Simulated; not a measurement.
# Fe2O3FAg2, PBE: a self-consistent calculation at fixed positions

Program: an electronic-structure code (development build), plane waves with its own PAW datasets. The cell is a crystal's, with a point defect. It was generated, and needn't be a real material.

## Input

Lengths are in Å, energies in eV and positions fractional. Keys for the starting density, mixing and convergence are left out.

```yaml
crystal:
  lattice:
    - [1.477433, 2.595115, 0.01705]
    - [-1.506241, 2.611748, -0.059443]
    - [0.311989, -0.099827, 12.38074]
  atoms:
    - { symbol: Fe, position: [0.970315, 0.983004, 0.992149] }
    - { symbol: Fe, position: [0.979092, 0.011035, 0.522558] }
    - { symbol: O, position: [0.4467, 0.294966, 0.085525] }
    - { symbol: F, position: [0.726134, 0.545549, 0.584034] }
    - { symbol: O, position: [0.375987, 0.274262, 0.411434] }
    - { symbol: O, position: [0.664504, 0.734339, 0.930724] }
    - { symbol: Ag, position: [0.29527, 0.422853, 0.23788] }
    - { symbol: Ag, position: [0.683003, 0.604266, 0.748196] }
kpoints:
  mp_grid: { grid: [7, 7, 2], shift: [0.5, 0.5, 0.5] }
magnetization:
  spin_polarized: false
scf:
  occupations: { method: fermi_dirac }
  lower_state_search: "off"
hamiltonian:
  pseudopotentials: { kind: paw }
  xc: pbe
basis:
  ecutwfc: 420
```

## Result

- Free energy: -26643.2413 eV per cell, -3330.4052 eV per atom (its zero depends on the PAW datasets)
- Energy extrapolated to zero smearing: -26643.1046 eV per cell
- Valence electrons: 95
- k-points at the start of the run: 49
- Spin: not polarised

Electrons near each atom are the smooth valence density's integral over a sphere (radii in Å: Fe 1.40, O 0.95, F 0.96, Ag 1.40). The spheres may overlap, only waves up to 11 Å⁻¹ are summed, and the values aren't ionic charges.

| Atom | Electrons |
|---|---|
| Fe 1 | 17.28 |
| Fe 2 | 17.06 |
| O 3 | 5.73 |
| F 4 | 7.02 |
| O 5 | 5.49 |
| O 6 | 5.79 |
| Ag 7 | 18.22 |
| Ag 8 | 18.14 |

Long-wave Fourier components of the smooth valence density, as its integral over the cell times exp(-iG·r), in electrons:

| h k l | d, Å | Re | Im |
|---|---|---|---|
| 0 0 1 | 12.367 | 0.78 | 2.82 |
| 0 0 2 | 6.184 | 6.47 | -6.84 |
| 0 0 3 | 4.122 | -0.20 | 7.49 |
| 0 0 4 | 3.092 | 37.5 | 0.15 |
| 1 1 0 | 2.603 | 9.16 | 3.63 |
| 0 1 0 | 2.599 | -4.84 | -0.38 |
| 1 0 0 | 2.575 | 3.47 | 7.04 |
| 0 1 -1 | 2.570 | 20.8 | 2.49 |
| 1 1 -1 | 2.555 | -29.4 | 4.86 |
| 1 0 1 | 2.539 | -29.0 | 2.44 |
| 1 1 1 | 2.539 | 27.1 | 7.26 |
| 0 1 1 | 2.517 | -15.3 | 4.94 |
| 1 0 -1 | 2.503 | 24.2 | -2.92 |
| 0 0 5 | 2.474 | 7.62 | 12.2 |

This state isn't known to be the ground state.
